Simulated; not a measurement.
# S4LiFe2, a composed functional: a self-consistent calculation at fixed positions

Program: an electronic-structure code (development build), plane waves with its own PAW datasets. The cell is a crystal's, with a point defect. It was generated, and needn't be a real material.

## Input

Lengths are in Å, energies in eV and positions fractional. Keys for the starting density, mixing and convergence are left out.

```yaml
crystal:
  lattice:
    - [4.94928, 2.830518, 0.017473]
    - [-1.703892, 2.924278, 0.001032]
    - [3.341513, -0.036099, 6.016726]
  atoms:
    - { symbol: S, position: [0.04601, 0.618091, 0.239574] }
    - { symbol: S, position: [0.547986, 0.108437, 0.230314] }
    - { symbol: S, position: [0.455344, 0.887455, 0.763726] }
    - { symbol: S, position: [0.95585, 0.388541, 0.761527] }
    - { symbol: Li, position: [0.236736, 0.766299, 0.510124] }
    - { symbol: Fe, position: [0.010682, 0.004176, 0.989139] }
    - { symbol: Fe, position: [0.491354, 0.498237, 0.012736] }
kpoints:
  mp_grid: { grid: [4, 6, 3], shift: [0.5, 0.5, 0.5] }
magnetization:
  spin_polarized: false
scf:
  occupations: { method: fermi_dirac }
  lower_state_search: "off"
hamiltonian:
  pseudopotentials: { kind: paw }
  xc:
    exchange: { pbe: { weight: 1.0, kappa: 0.66, mu: 0.2698 } }
    correlation: lda
basis:
  ecutwfc: 420
```

## Result

- Free energy: -12963.0199 eV per cell, -1851.8600 eV per atom (its zero depends on the PAW datasets)
- Energy extrapolated to zero smearing: -12962.8326 eV per cell
- Valence electrons: 59
- k-points at the start of the run: 36
- Spin: not polarised

Electrons near each atom are the smooth valence density's integral over a sphere (radii in Å: S 1.32, Li 1.40, Fe 1.40). The spheres may overlap, only waves up to 11 Å⁻¹ are summed, and the values aren't ionic charges.

| Atom | Electrons |
|---|---|
| S 1 | 5.30 |
| S 2 | 5.38 |
| S 3 | 5.30 |
| S 4 | 5.37 |
| Li 5 | 2.94 |
| Fe 6 | 15.74 |
| Fe 7 | 15.78 |

Long-wave Fourier components of the smooth valence density, as its integral over the cell times exp(-iG·r), in electrons:

| h k l | d, Å | Re | Im |
|---|---|---|---|
| 0 0 1 | 6.008 | 28.1 | 0.01 |
| 1 0 1 | 5.163 | -0.29 | 2.76 |
| 1 0 0 | 5.139 | 0.21 | -4.03 |
| 1 0 2 | 3.287 | -0.02 | 0.47 |
| 1 0 -1 | 3.268 | -0.55 | -1.33 |
| 0 1 0 | 3.258 | 0.30 | 1.61 |
| 0 1 -1 | 3.257 | -0.04 | -4.07 |
| 0 0 2 | 3.004 | 14.1 | -0.68 |
| 1 -1 1 | 2.921 | 19.4 | 0.11 |
| 1 1 0 | 2.900 | 18.8 | -0.28 |
| 2 0 1 | 2.851 | 19.5 | -0.18 |
| 1 -1 2 | 2.629 | 26.0 | -0.26 |
| 1 -1 0 | 2.624 | 11.9 | -0.27 |
| 1 1 1 | 2.615 | 25.6 | -0.31 |

This state isn't known to be the ground state.
